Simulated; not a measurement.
# Te8Cu12Sb4, r2SCAN: a self-consistent calculation at fixed positions

Program: an electronic-structure code (development build), plane waves with its own PAW datasets. The cell is disordered. It was generated, and needn't be a real material.

## Input

Lengths are in Å, energies in eV and positions fractional. Keys for the starting density, mixing and convergence are left out.

```yaml
crystal:
  lattice:
    - [7.834411, -0.495475, 0.621403]
    - [-0.218825, 8.975399, 0.197335]
    - [-0.792767, 1.08751, 8.524087]
  atoms:
    - { symbol: Te, position: [0.785361, 0.176697, 0.475835] }
    - { symbol: Te, position: [0.513625, 0.909661, 0.704145] }
    - { symbol: Te, position: [0.332036, 0.523624, 0.090288] }
    - { symbol: Te, position: [0.932309, 0.528884, 0.42583] }
    - { symbol: Te, position: [0.50716, 0.967273, 0.363949] }
    - { symbol: Te, position: [0.062926, 0.047303, 0.093646] }
    - { symbol: Te, position: [0.720042, 0.513348, 0.139967] }
    - { symbol: Te, position: [0.080231, 0.976983, 0.445237] }
    - { symbol: Cu, position: [0.631526, 0.652105, 0.557934] }
    - { symbol: Cu, position: [0.491124, 0.242027, 0.65898] }
    - { symbol: Cu, position: [0.066618, 0.307946, 0.257966] }
    - { symbol: Cu, position: [0.271869, 0.697249, 0.459857] }
    - { symbol: Cu, position: [0.727172, 0.431535, 0.823165] }
    - { symbol: Cu, position: [0.072895, 0.355271, 0.91533] }
    - { symbol: Cu, position: [0.473792, 0.292086, 0.318878] }
    - { symbol: Cu, position: [0.189875, 0.804744, 0.953767] }
    - { symbol: Cu, position: [0.820506, 0.790088, 0.923602] }
    - { symbol: Cu, position: [0.121571, 0.235244, 0.6243] }
    - { symbol: Cu, position: [0.396337, 0.222954, 0.99241] }
    - { symbol: Cu, position: [0.737495, 0.181417, 0.137365] }
    - { symbol: Sb, position: [0.022906, 0.645987, 0.717064] }
    - { symbol: Sb, position: [0.806997, 0.818138, 0.265046] }
    - { symbol: Sb, position: [0.529641, 0.920387, 0.040291] }
    - { symbol: Sb, position: [0.820938, 0.118556, 0.823208] }
kpoints:
  mp_grid: { grid: [3, 2, 2], shift: [0.0, 0.5, 0.0] }
magnetization:
  spin_polarized: false
scf:
  occupations: { method: fermi_dirac }
  lower_state_search: "off"
hamiltonian:
  pseudopotentials: { kind: paw }
  xc: r2scan
basis:
  ecutwfc: 500
```

## Result

- Free energy: -161514.7702 eV per cell, -6729.7821 eV per atom (its zero depends on the PAW datasets)
- Energy extrapolated to zero smearing: -161514.5750 eV per cell
- Valence electrons: 416
- k-points at the start of the run: 6
- Spin: not polarised

Electrons near each atom are the smooth valence density's integral over a sphere (radii in Å: Te 1.40, Cu 1.40, Sb 1.40). The spheres may overlap, only waves up to 11 Å⁻¹ are summed, and the values aren't ionic charges.

| Atom | Electrons |
|---|---|
| Te 1 | 14.06 |
| Te 2 | 14.05 |
| Te 3 | 13.96 |
| Te 4 | 14.04 |
| Te 5 | 14.06 |
| Te 6 | 14.03 |
| Te 7 | 14.01 |
| Te 8 | 14.03 |
| Cu 9 | 18.02 |
| Cu 10 | 18.07 |
| Cu 11 | 18.12 |
| Cu 12 | 18.04 |
| Cu 13 | 18.08 |
| Cu 14 | 18.11 |
| Cu 15 | 18.10 |
| Cu 16 | 18.10 |
| Cu 17 | 18.15 |
| Cu 18 | 18.06 |
| Cu 19 | 18.04 |
| Cu 20 | 18.20 |
| Sb 21 | 12.94 |
| Sb 22 | 13.04 |
| Sb 23 | 13.06 |
| Sb 24 | 12.99 |

Long-wave Fourier components of the smooth valence density, as its integral over the cell times exp(-iG·r), in electrons:

| h k l | d, Å | Re | Im |
|---|---|---|---|
| 0 1 0 | 8.848 | 6.42 | -38.3 |
| 0 0 1 | 8.532 | 15.5 | -7.83 |
| 1 0 0 | 7.846 | 5.61 | 24.6 |
| 0 1 1 | 6.656 | -5.86 | -16.2 |
| 1 -1 0 | 6.129 | -12.4 | -3.64 |
| 1 0 -1 | 5.800 | 12.1 | 0.40 |
| 1 0 1 | 5.750 | 5.80 | 7.29 |
| 0 1 -1 | 5.731 | 15.0 | -2.77 |
| 1 1 0 | 5.642 | -17.3 | 1.06 |
| 1 -1 -1 | 5.258 | -4.43 | 5.81 |
| 1 1 1 | 4.910 | 7.31 | 3.31 |
| 1 -1 1 | 4.737 | 22.4 | -12.0 |
| 1 1 -1 | 4.525 | -9.85 | 29.8 |
| 0 2 0 | 4.424 | -63.1 | 6.76 |

This state isn't known to be the ground state.
